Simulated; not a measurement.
# Sr2Ag2Na2, r2SCAN: a self-consistent calculation at fixed positions

Program: an electronic-structure code (development build), plane waves with its own PAW datasets. The cell is a known structure type with other elements put in, at an estimated volume. It was generated, and needn't be a real material.

## Input

Lengths are in Å, energies in eV and positions fractional. Keys for the starting density, mixing and convergence are left out.

```yaml
crystal:
  lattice:
    - [4.733863, 0.0, 0.0]
    - [-2.366932, 4.099646, 0.0]
    - [0.0, 0.0, 8.232805]
  atoms:
    - { symbol: Sr, position: [0.0, 0.0, 0.0] }
    - { symbol: Sr, position: [0.0, 0.0, 0.5] }
    - { symbol: Ag, position: [0.3333, 0.6667, 0.25] }
    - { symbol: Ag, position: [0.6666, 0.3333, 0.75] }
    - { symbol: Na, position: [0.3333, 0.6667, 0.75] }
    - { symbol: Na, position: [0.6666, 0.3333, 0.25] }
kpoints:
  mp_grid: { grid: [5, 5, 3], shift: [0.0, 0.0, 0.0] }
magnetization:
  spin_polarized: false
scf:
  occupations: { method: fermi_dirac }
  lower_state_search: "off"
hamiltonian:
  pseudopotentials: { kind: paw }
  xc: r2scan
basis:
  ecutwfc: 500
```

## Result

- Free energy: -25295.2195 eV per cell, -4215.8699 eV per atom (its zero depends on the PAW datasets)
- Energy extrapolated to zero smearing: -25295.1825 eV per cell
- Valence electrons: 76
- k-points at the start of the run: 18
- Spin: not polarised

Electrons near each atom are the smooth valence density's integral over a sphere (radii in Å: Sr 1.40, Ag 1.40, Na 1.40). The spheres may overlap, only waves up to 11 Å⁻¹ are summed, and the values aren't ionic charges.

| Atom | Electrons |
|---|---|
| Sr 1 | 8.01 |
| Sr 2 | 8.01 |
| Ag 3 | 18.12 |
| Ag 4 | 18.12 |
| Na 5 | 8.50 |
| Na 6 | 8.50 |

Long-wave Fourier components of the smooth valence density, as its integral over the cell times exp(-iG·r), in electrons:

| h k l | d, Å | Re | Im |
|---|---|---|---|
| 0 0 2 | 4.116 | -32.8 | 0.00 |
| 0 1 0 | 4.100 | -10.2 | 0.00 |
| 1 0 0 | 4.100 | -10.2 | -0.01 |
| 1 -1 0 | 4.100 | -10.2 | -0.01 |
| 0 1 1 | 3.670 | 12.5 | 0.00 |
| 0 1 -1 | 3.670 | -12.5 | 0.00 |
| 1 0 1 | 3.670 | -12.5 | 0.00 |
| 1 0 -1 | 3.670 | 12.5 | 0.00 |
| 1 -1 1 | 3.670 | 12.5 | 0.00 |
| 1 -1 -1 | 3.670 | -12.5 | 0.00 |
| 0 1 2 | 2.905 | 27.7 | 0.00 |
| 0 1 -2 | 2.905 | 27.7 | 0.00 |
| 1 0 2 | 2.905 | 27.7 | 0.01 |
| 1 0 -2 | 2.905 | 27.7 | 0.01 |

This state isn't known to be the ground state.
